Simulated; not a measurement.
# Ir2TbGe2, PBE: a self-consistent calculation at fixed positions

Program: an electronic-structure code (development build), plane waves with its own PAW datasets. The cell is a known structure type with other elements put in, then strained and with its atoms displaced. It was generated, and needn't be a real material.

## Input

Lengths are in Å, energies in eV and positions fractional. Keys for the starting density, mixing and convergence are left out.

```yaml
crystal:
  lattice:
    - [-0.03962, 4.074601, 0.017478]
    - [4.11565, -0.03962, -0.015933]
    - [2.05666, 1.997038, -4.776944]
  atoms:
    - { symbol: Ir, position: [0.74783, 0.204512, 0.493619] }
    - { symbol: Ir, position: [0.289045, 0.73993, 0.506233] }
    - { symbol: Tb, position: [0.98775, 0.009965, 0.006717] }
    - { symbol: Ge, position: [0.39448, 0.385305, 0.244551] }
    - { symbol: Ge, position: [0.665311, 0.602972, 0.724314] }
kpoints:
  mp_grid: { grid: [5, 5, 4], shift: [0.5, 0.5, 0.0] }
magnetization:
  spin_polarized: false
scf:
  occupations: { method: fermi_dirac }
  lower_state_search: "off"
hamiltonian:
  pseudopotentials: { kind: paw }
  xc: pbe
basis:
  ecutwfc: 420
```

## Result

- Free energy: -42401.1634 eV per cell, -8480.2327 eV per atom (its zero depends on the PAW datasets)
- Energy extrapolated to zero smearing: -42400.7480 eV per cell
- Valence electrons: 81
- k-points at the start of the run: 51
- Spin: not polarised

Electrons near each atom are the smooth valence density's integral over a sphere (radii in Å: Ir 1.40, Tb 1.40, Ge 1.40). The spheres may overlap, only waves up to 11 Å⁻¹ are summed, and the values aren't ionic charges.

| Atom | Electrons |
|---|---|
| Ir 1 | 16.49 |
| Ir 2 | 16.49 |
| Tb 3 | 17.01 |
| Ge 4 | 13.83 |
| Ge 5 | 14.12 |

Long-wave Fourier components of the smooth valence density, as its integral over the cell times exp(-iG·r), in electrons:

| h k l | d, Å | Re | Im |
|---|---|---|---|
| 0 0 1 | 4.777 | -13.5 | -0.80 |
| 0 1 1 | 3.790 | -2.57 | -3.78 |
| 0 1 0 | 3.769 | -0.62 | -1.02 |
| 1 0 0 | 3.759 | -3.61 | 4.09 |
| 1 0 1 | 3.736 | 2.28 | 1.40 |
| 1 -1 0 | 2.923 | 11.0 | 3.02 |
| 1 1 1 | 2.868 | 11.6 | -2.42 |
| 0 1 2 | 2.528 | 27.4 | 2.47 |
| 1 0 -1 | 2.519 | 24.6 | -2.85 |
| 0 1 -1 | 2.509 | 20.6 | -1.13 |
| 1 -1 -1 | 2.506 | 21.6 | -1.62 |
| 1 0 2 | 2.499 | 19.5 | 0.42 |
| 1 -1 1 | 2.481 | 26.9 | -3.85 |
| 1 1 0 | 2.459 | 25.7 | 0.96 |

This state isn't known to be the ground state.
